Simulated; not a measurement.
# S6Cs4, r2SCAN: a self-consistent calculation at fixed positions

Program: an electronic-structure code (development build), plane waves with its own PAW datasets. The cell is strained, with displaced atoms. It was generated, and needn't be a real material.

## Input

Lengths are in Å, energies in eV and positions fractional. Keys for the starting density, mixing and convergence are left out.

```yaml
crystal:
  lattice:
    - [3.780697, 5.600496, -0.085437]
    - [3.7934, -5.609451, -0.000254]
    - [0.090124, 0.063161, -8.166113]
  atoms:
    - { symbol: S, position: [0.787859, 0.209257, 0.988686] }
    - { symbol: S, position: [0.216649, 0.797684, 0.491658] }
    - { symbol: Cs, position: [0.100324, 0.895916, 0.038794] }
    - { symbol: Cs, position: [0.894048, 0.102879, 0.537986] }
    - { symbol: S, position: [0.060542, 0.377223, 0.139905] }
    - { symbol: S, position: [0.952242, 0.626356, 0.64705] }
    - { symbol: S, position: [0.618534, 0.948895, 0.13394] }
    - { symbol: S, position: [0.37894, 0.037406, 0.641806] }
    - { symbol: Cs, position: [0.569955, 0.440308, 0.315624] }
    - { symbol: Cs, position: [0.419379, 0.560054, 0.818865] }
kpoints:
  mp_grid: { grid: [3, 3, 3], shift: [0.5, 0.5, 0.5] }
magnetization:
  spin_polarized: false
scf:
  occupations: { method: fermi_dirac, width: 0.0198 }
  lower_state_search: "off"
hamiltonian:
  pseudopotentials: { kind: paw }
  xc: r2scan
basis:
  ecutwfc: 500
```

## Result

- Free energy: -28188.2209 eV per cell, -2818.8221 eV per atom (its zero depends on the PAW datasets)
- Energy extrapolated to zero smearing: -28188.2209 eV per cell
- Valence electrons: 72
- k-points at the start of the run: 14
- Spin: not polarised

Electrons near each atom are the smooth valence density's integral over a sphere (radii in Å: S 1.32, Cs 1.40). The spheres may overlap, only waves up to 11 Å⁻¹ are summed, and the values aren't ionic charges.

| Atom | Electrons |
|---|---|
| S 1 | 5.42 |
| S 2 | 5.53 |
| Cs 3 | 6.70 |
| Cs 4 | 6.69 |
| S 5 | 5.30 |
| S 6 | 5.36 |
| S 7 | 5.41 |
| S 8 | 5.47 |
| Cs 9 | 6.68 |
| Cs 10 | 6.68 |

Long-wave Fourier components of the smooth valence density, as its integral over the cell times exp(-iG·r), in electrons:

| h k l | d, Å | Re | Im |
|---|---|---|---|
| 0 0 1 | 8.164 | 0.53 | 0.35 |
| 0 1 0 | 6.282 | 3.58 | 0.51 |
| 1 0 0 | 6.267 | 3.26 | -0.69 |
| 1 -1 0 | 5.604 | -5.90 | 0.57 |
| 1 0 1 | 5.038 | 5.09 | 1.97 |
| 0 1 1 | 5.003 | -5.21 | -1.96 |
| 0 1 -1 | 4.955 | 4.41 | -2.39 |
| 1 0 -1 | 4.907 | -4.73 | 1.35 |
| 1 -1 1 | 4.654 | 1.87 | 6.07 |
| 1 -1 -1 | 4.588 | -1.39 | 7.76 |
| 0 0 2 | 4.082 | 6.55 | -11.8 |
| 1 1 0 | 3.786 | 11.2 | 0.20 |
| 1 1 1 | 3.465 | -0.96 | 0.91 |
| 1 0 2 | 3.464 | 10.4 | -8.62 |

This state isn't known to be the ground state.
